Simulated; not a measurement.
# Cu2Zn2, PBE: a self-consistent calculation at fixed positions

Program: an electronic-structure code (development build), plane waves with its own PAW datasets. The cell is strained, with displaced atoms. It was generated, and needn't be a real material.

## Input

Lengths are in Å, energies in eV and positions fractional. Keys for the starting density, mixing and convergence are left out.

```yaml
crystal:
  lattice:
    - [5.916383, -0.005296, -0.009942]
    - [-0.002648, 2.970596, 0.023334]
    - [-0.004971, 0.023334, 2.962232]
  atoms:
    - { symbol: Cu, position: [0.988258, 0.02868, 0.035014] }
    - { symbol: Cu, position: [0.495736, 0.038714, 0.006027] }
    - { symbol: Zn, position: [0.236941, 0.491621, 0.445113] }
    - { symbol: Zn, position: [0.733908, 0.481845, 0.583486] }
kpoints:
  mp_grid: { grid: [3, 6, 6], shift: [0.5, 0.5, 0.5] }
magnetization:
  spin_polarized: false
scf:
  occupations: { method: fermi_dirac }
  lower_state_search: "off"
hamiltonian:
  pseudopotentials: { kind: paw }
  xc: pbe
basis:
  ecutwfc: 420
```

## Result

- Free energy: -19888.5780 eV per cell, -4972.1445 eV per atom (its zero depends on the PAW datasets)
- Energy extrapolated to zero smearing: -19888.5683 eV per cell
- Valence electrons: 62
- k-points at the start of the run: 54
- Spin: not polarised

Electrons near each atom are the smooth valence density's integral over a sphere (radii in Å: Cu 1.40, Zn 1.40). The spheres may overlap, only waves up to 11 Å⁻¹ are summed, and the values aren't ionic charges.

| Atom | Electrons |
|---|---|
| Cu 1 | 18.74 |
| Cu 2 | 18.77 |
| Zn 3 | 11.55 |
| Zn 4 | 11.58 |

Long-wave Fourier components of the smooth valence density, as its integral over the cell times exp(-iG·r), in electrons:

| h k l | d, Å | Re | Im |
|---|---|---|---|
| 1 0 0 | 5.916 | -0.25 | 0.81 |
| 0 1 0 | 2.970 | 11.6 | -7.53 |
| 0 0 1 | 2.962 | 13.5 | -2.35 |
| 2 0 0 | 2.958 | 12.3 | -0.16 |
| 1 -1 0 | 2.656 | -0.28 | -0.22 |
| 1 1 0 | 2.653 | 0.87 | 1.60 |
| 1 0 -1 | 2.652 | 6.10 | 4.32 |
| 1 0 1 | 2.645 | -6.63 | -1.86 |
| 0 1 1 | 2.114 | 34.5 | -7.97 |
| 2 -1 0 | 2.098 | 35.5 | 8.54 |
| 2 0 -1 | 2.097 | 34.1 | 8.48 |
| 2 1 0 | 2.094 | 36.0 | 0.86 |
| 2 0 1 | 2.090 | 35.4 | 0.45 |
| 0 1 -1 | 2.081 | 34.7 | 0.09 |

This state isn't known to be the ground state.
